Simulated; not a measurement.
# LaRh3B, r2SCAN: a self-consistent calculation at fixed positions

Program: an electronic-structure code (development build), plane waves with its own PAW datasets. The cell matches entry 1511210 of the Crystallography Open Database, at 0.994 times its volume per atom.

## Input

Lengths are in Å, energies in eV and positions fractional. Keys for the starting density, mixing and convergence are left out.

```yaml
crystal:
  lattice:
    - [4.24680509, 0.0, 0.0]
    - [0.0, 4.24680509, 0.0]
    - [0.0, 0.0, 4.24680509]
  atoms:
    - { symbol: La, position: [0.0, 0.0, 0.0] }
    - { symbol: Rh, position: [0.0, 0.5, 0.5] }
    - { symbol: Rh, position: [0.5, 0.0, 0.5] }
    - { symbol: Rh, position: [0.5, 0.5, 0.0] }
    - { symbol: B, position: [0.5, 0.5, 0.5] }
kpoints:
  mp_grid: { grid: [4, 4, 4], shift: [0.0, 0.0, 0.0] }
magnetization:
  spin_polarized: false
scf:
  occupations: { method: fermi_dirac }
  lower_state_search: "off"
hamiltonian:
  pseudopotentials: { kind: paw }
  xc: r2scan
basis:
  ecutwfc: 500
```

## Result

- Free energy: -25670.7734 eV per cell, -5134.1547 eV per atom (its zero depends on the PAW datasets)
- Energy extrapolated to zero smearing: -25670.7324 eV per cell
- Valence electrons: 65
- k-points at the start of the run: 10
- Spin: not polarised

Electrons near each atom are the smooth valence density's integral over a sphere (radii in Å: La 1.40, Rh 1.40, B 1.15). The spheres may overlap, only waves up to 11 Å⁻¹ are summed, and the values aren't ionic charges.

| Atom | Electrons |
|---|---|
| La 1 | 8.37 |
| Rh 2 | 16.48 |
| Rh 3 | 16.48 |
| Rh 4 | 16.48 |
| B 5 | 3.28 |

Long-wave Fourier components of the smooth valence density, as its integral over the cell times exp(-iG·r), in electrons:

| h k l | d, Å | Re | Im |
|---|---|---|---|
| 0 0 1 | 4.247 | -8.98 | 0.00 |
| 0 1 0 | 4.247 | -8.98 | 0.00 |
| 1 0 0 | 4.247 | -8.98 | 0.00 |
| 0 1 1 | 3.003 | -5.43 | 0.00 |
| 0 1 -1 | 3.003 | -5.43 | 0.00 |
| 1 0 1 | 3.003 | -5.43 | 0.00 |
| 1 0 -1 | 3.003 | -5.43 | 0.00 |
| 1 1 0 | 3.003 | -5.43 | 0.00 |
| 1 -1 0 | 3.003 | -5.43 | 0.00 |
| 1 1 1 | 2.452 | 28.0 | 0.00 |
| 1 1 -1 | 2.452 | 28.0 | 0.00 |
| 1 -1 1 | 2.452 | 28.0 | 0.00 |
| 1 -1 -1 | 2.452 | 28.0 | 0.00 |
| 0 0 2 | 2.123 | 24.2 | 0.00 |

This state isn't known to be the ground state.
